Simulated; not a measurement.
# Pt11Lu4, PBE: a self-consistent calculation at fixed positions

Program: an electronic-structure code (development build), plane waves with its own PAW datasets. The cell is a crystal's, with a point defect. It was generated, and needn't be a real material.

## Input

Lengths are in Å, energies in eV and positions fractional. Keys for the starting density, mixing and convergence are left out.

```yaml
crystal:
  lattice:
    - [7.947659, 3.934973, 0.001372]
    - [-0.019151, 7.908248, 0.005002]
    - [-0.000564, 0.002501, 3.959633]
  atoms:
    - { symbol: Pt, position: [0.024502, 0.25189, 0.50216] }
    - { symbol: Pt, position: [0.999284, 0.759049, 0.480962] }
    - { symbol: Pt, position: [0.505583, 0.977563, 0.477439] }
    - { symbol: Pt, position: [0.514385, 0.506186, 0.519383] }
    - { symbol: Pt, position: [0.23441, 0.378753, 0.522731] }
    - { symbol: Pt, position: [0.217083, 0.885975, 0.449157] }
    - { symbol: Pt, position: [0.742318, 0.167777, 0.469918] }
    - { symbol: Pt, position: [0.75536, 0.612252, 0.462297] }
    - { symbol: Pt, position: [0.244284, 0.125092, 0.014485] }
    - { symbol: Pt, position: [0.231448, 0.631799, 0.015558] }
    - { symbol: Pt, position: [0.77453, 0.847021, 0.015176] }
    - { symbol: Lu, position: [0.979281, 0.025026, 0.978665] }
    - { symbol: Lu, position: [0.008725, 0.499293, 0.019638] }
    - { symbol: Lu, position: [0.492952, 0.229015, 0.005043] }
    - { symbol: Lu, position: [0.499003, 0.741566, 0.999281] }
kpoints:
  mp_grid: { grid: [3, 3, 5], shift: [0.0, 0.5, 0.5] }
magnetization:
  spin_polarized: false
scf:
  occupations: { method: fermi_dirac }
  lower_state_search: "off"
hamiltonian:
  pseudopotentials: { kind: paw }
  xc: pbe
basis:
  ecutwfc: 420
```

## Result

- Free energy: -196693.3946 eV per cell, -13112.8930 eV per atom (its zero depends on the PAW datasets)
- Energy extrapolated to zero smearing: -196693.2485 eV per cell
- Valence electrons: 298
- k-points at the start of the run: 23
- Spin: not polarised

Electrons near each atom are the smooth valence density's integral over a sphere (radii in Å: Pt 1.40, Lu 1.40). The spheres may overlap, only waves up to 11 Å⁻¹ are summed, and the values aren't ionic charges.

| Atom | Electrons |
|---|---|
| Pt 1 | 17.38 |
| Pt 2 | 17.33 |
| Pt 3 | 17.14 |
| Pt 4 | 17.14 |
| Pt 5 | 17.31 |
| Pt 6 | 17.30 |
| Pt 7 | 17.08 |
| Pt 8 | 17.18 |
| Pt 9 | 17.32 |
| Pt 10 | 17.22 |
| Pt 11 | 17.23 |
| Lu 12 | 23.34 |
| Lu 13 | 23.55 |
| Lu 14 | 23.18 |
| Lu 15 | 23.28 |

Long-wave Fourier components of the smooth valence density, as its integral over the cell times exp(-iG·r), in electrons:

| h k l | d, Å | Re | Im |
|---|---|---|---|
| 1 0 0 | 7.957 | 9.60 | -16.1 |
| 0 1 0 | 7.096 | 8.04 | 9.07 |
| 1 1 0 | 7.068 | -13.3 | 5.74 |
| 1 -1 0 | 4.415 | 10.9 | 7.73 |
| 2 1 0 | 4.396 | -6.34 | 2.81 |
| 2 0 0 | 3.979 | 39.8 | -10.7 |
| 0 0 1 | 3.960 | 13.6 | -13.7 |
| 1 2 0 | 3.954 | 37.0 | 0.01 |
| 0 2 0 | 3.548 | -7.91 | -19.6 |
| 1 0 -1 | 3.545 | -1.59 | -10.9 |
| 1 0 1 | 3.545 | 1.47 | -13.6 |
| 2 2 0 | 3.534 | 8.49 | 4.66 |
| 0 1 1 | 3.459 | 17.4 | 6.57 |
| 1 1 1 | 3.456 | -13.2 | 17.5 |

This state isn't known to be the ground state.
